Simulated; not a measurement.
# NaScSe2, revPBE0: a self-consistent calculation at fixed positions

Program: an electronic-structure code (development build), plane waves with its own PAW datasets. The cell is strained, with displaced atoms. It was generated, and needn't be a real material.

## Input

Lengths are in Å, energies in eV and positions fractional. Keys for the starting density, mixing and convergence are left out.

```yaml
crystal:
  lattice:
    - [1.964854, 3.30501, -0.061414]
    - [-2.03783, 3.347143, -0.001999]
    - [-0.080322, -2.281864, 7.157916]
  atoms:
    - { symbol: Na, position: [0.978241, 0.99931, 0.999573] }
    - { symbol: Sc, position: [0.516008, 0.46221, 0.497526] }
    - { symbol: Se, position: [0.286996, 0.189402, 0.692324] }
    - { symbol: Se, position: [0.745277, 0.821045, 0.276566] }
kpoints:
  mp_grid: { grid: [3, 3, 2], shift: [0, 0, 0] }
magnetization:
  spin_polarized: false
scf:
  occupations: { method: fermi_dirac }
hamiltonian:
  pseudopotentials: { kind: paw }
  xc: revpbe0
basis:
  ecutwfc: 420
```

## Result

The hybrid ran on the mesh above. Its free energy and density were then corrected to a 5×5×3 mesh, by adding the change that a revPBE run showed between the two meshes.

- Free energy: -14580.8281 eV per cell, -3645.2070 eV per atom (its zero depends on the PAW datasets)
- Valence electrons: 52
- k-points at the start of the run: 10
- Spin: not polarised

Electrons near each atom are the smooth valence density's integral over a sphere (radii in Å: Na 1.40, Sc 1.40, Se 1.40). The spheres may overlap, only waves up to 11 Å⁻¹ are summed, and the values aren't ionic charges.

| Atom | Electrons |
|---|---|
| Na 1 | 8.22 |
| Sc 2 | 9.46 |
| Se 3 | 15.21 |
| Se 4 | 15.17 |

Long-wave Fourier components of the smooth valence density, as its integral over the cell times exp(-iG·r), in electrons:

| h k l | d, Å | Re | Im |
|---|---|---|---|
| 0 0 1 | 7.133 | -9.09 | -0.92 |
| 0 0 2 | 3.567 | -6.44 | -3.83 |
| 0 1 0 | 3.426 | 9.88 | -1.92 |
| 1 0 0 | 3.336 | -2.93 | 1.93 |
| 1 1 -1 | 3.295 | -0.20 | 0.24 |
| 0 1 -1 | 3.279 | -9.36 | 4.51 |
| 1 0 -1 | 3.270 | -7.51 | 4.39 |
| 1 1 0 | 3.158 | -8.39 | 4.79 |
| 0 1 1 | 2.928 | 29.2 | 2.66 |
| 1 1 -2 | 2.849 | 31.7 | -5.13 |
| 1 0 1 | 2.822 | 33.1 | 0.32 |
| 1 0 -2 | 2.707 | 12.6 | -2.06 |
| 0 1 -2 | 2.671 | 3.11 | -1.71 |
| 1 1 1 | 2.602 | 11.0 | -0.35 |

This state isn't known to be the ground state.
